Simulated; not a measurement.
# CuAl15P16, LDA +U: a self-consistent calculation at fixed positions

Program: an electronic-structure code (development build), plane waves with its own PAW datasets. The cell is a crystal's, with a point defect. It was generated, and needn't be a real material.

## Input

Lengths are in Å, energies in eV and positions fractional. Keys for the starting density, mixing and convergence are left out.

```yaml
crystal:
  lattice:
    - [-5.46577571, 5.46577571, 5.46577571]
    - [5.46577571, -5.46577571, 5.46577571]
    - [5.46577571, 5.46577571, -5.46577571]
  atoms:
    - { symbol: Cu, position: [0.0, 0.0, 0.0], spin: 1.0 }
    - { symbol: Al, position: [0.0, 0.25, 0.75] }
    - { symbol: Al, position: [0.0, 0.5, 0.5] }
    - { symbol: Al, position: [0.0, 0.75, 0.25] }
    - { symbol: Al, position: [0.25, 0.0, 0.75] }
    - { symbol: Al, position: [0.25, 0.25, 0.5] }
    - { symbol: Al, position: [0.25, 0.5, 0.25] }
    - { symbol: Al, position: [0.25, 0.75, 0.0] }
    - { symbol: Al, position: [0.5, 0.0, 0.5] }
    - { symbol: Al, position: [0.5, 0.25, 0.25] }
    - { symbol: Al, position: [0.5, 0.5, 0.0] }
    - { symbol: Al, position: [0.5, 0.75, 0.75] }
    - { symbol: Al, position: [0.75, 0.0, 0.25] }
    - { symbol: Al, position: [0.75, 0.25, 0.0] }
    - { symbol: Al, position: [0.75, 0.5, 0.75] }
    - { symbol: Al, position: [0.75, 0.75, 0.5] }
    - { symbol: P, position: [0.251653792, 0.251653792, 0.251653792] }
    - { symbol: P, position: [0.25, 0.5, 0.0] }
    - { symbol: P, position: [0.25, 0.75, 0.75] }
    - { symbol: P, position: [0.25, 0.0, 0.5] }
    - { symbol: P, position: [0.5, 0.25, 0.0] }
    - { symbol: P, position: [0.5, 0.5, 0.75] }
    - { symbol: P, position: [0.5, 0.75, 0.5] }
    - { symbol: P, position: [0.5, 0.0, 0.25] }
    - { symbol: P, position: [0.75, 0.25, 0.75] }
    - { symbol: P, position: [0.75, 0.5, 0.5] }
    - { symbol: P, position: [0.75, 0.75, 0.25] }
    - { symbol: P, position: [0.748346208, 0.0, 0.0] }
    - { symbol: P, position: [0.0, 0.25, 0.5] }
    - { symbol: P, position: [0.0, 0.5, 0.25] }
    - { symbol: P, position: [0.0, 0.748346208, 0.0] }
    - { symbol: P, position: [0.0, 0.0, 0.748346208] }
kpoints:
  mp_grid: { grid: [3, 3, 3], shift: [0.5, 0.5, 0.5] }
magnetization:
  spin_polarized: true
scf:
  occupations: { method: gaussian, width: 0.0972 }
hamiltonian:
  pseudopotentials: { kind: paw }
  xc: lda
  hubbard:
    projectors: all-electron-ortho-atomic
    sites: [{ species: Cu, l: d, u_eff: 6.59 }]
basis:
  ecutwfc: 420
total_charge: -1
```

## Result

- Free energy: -25874.5740 eV per cell, -808.5804 eV per atom (its zero depends on the PAW datasets)
- Energy extrapolated to zero smearing: -25874.5466 eV per cell
- Valence electrons: 145
- k-points at the start of the run: 4
- Spin: collinear, with every site's spin moment under 0.01 μB

Electrons near each atom are the smooth valence density's integral over a sphere (radii in Å: Cu 1.40, Al 1.40, P 1.39). The spheres may overlap, only waves up to 11 Å⁻¹ are summed, and the values aren't ionic charges.

| Atom | Electrons |
|---|---|
| Cu 1 | 18.72 |
| Al 2 | 2.35 |
| Al 3 | 2.36 |
| Al 4 | 2.35 |
| Al 5 | 2.35 |
| Al 6 | 2.35 |
| Al 7 | 2.35 |
| Al 8 | 2.35 |
| Al 9 | 2.36 |
| Al 10 | 2.35 |
| Al 11 | 2.36 |
| Al 12 | 2.35 |
| Al 13 | 2.35 |
| Al 14 | 2.35 |
| Al 15 | 2.35 |
| Al 16 | 2.35 |
| P 17 | 4.67 |
| P 18 | 4.76 |
| P 19 | 4.76 |
| P 20 | 4.76 |
| P 21 | 4.76 |
| P 22 | 4.76 |
| P 23 | 4.76 |
| P 24 | 4.76 |
| P 25 | 4.76 |
| P 26 | 4.76 |
| P 27 | 4.76 |
| P 28 | 4.67 |
| P 29 | 4.76 |
| P 30 | 4.76 |
| P 31 | 4.67 |
| P 32 | 4.67 |

Eigenvalues of the Hubbard occupation matrices (spin up; spin down):

- Cu 1 3d: 0.98 0.98 0.98 0.99 0.99; 0.98 0.98 0.98 0.99 0.99

Long-wave Fourier components of the smooth valence density, as its integral over the cell times exp(-iG·r), in electrons:

| h k l | d, Å | Re | Im |
|---|---|---|---|
| 1 0 -1 | 7.730 | 15.8 | 0.00 |
| 1 -1 0 | 7.730 | 15.8 | 0.00 |
| 0 0 1 | 7.730 | 15.8 | 0.00 |
| 0 1 0 | 7.730 | 15.8 | 0.00 |
| 0 1 -1 | 7.730 | 15.8 | 0.00 |
| 1 0 0 | 7.730 | 15.8 | 0.00 |
| 1 -1 -1 | 5.466 | 15.4 | 0.00 |
| 1 1 -1 | 5.466 | 15.4 | 0.00 |
| 1 -1 1 | 5.466 | 15.4 | 0.00 |
| 0 1 1 | 4.463 | 15.3 | 0.13 |
| 0 1 -2 | 4.463 | 15.3 | 0.13 |
| 1 0 -2 | 4.463 | 15.3 | 0.13 |
| 1 1 -2 | 4.463 | 15.3 | 0.13 |
| 1 -2 0 | 4.463 | 15.3 | 0.13 |

This state isn't known to be the ground state.
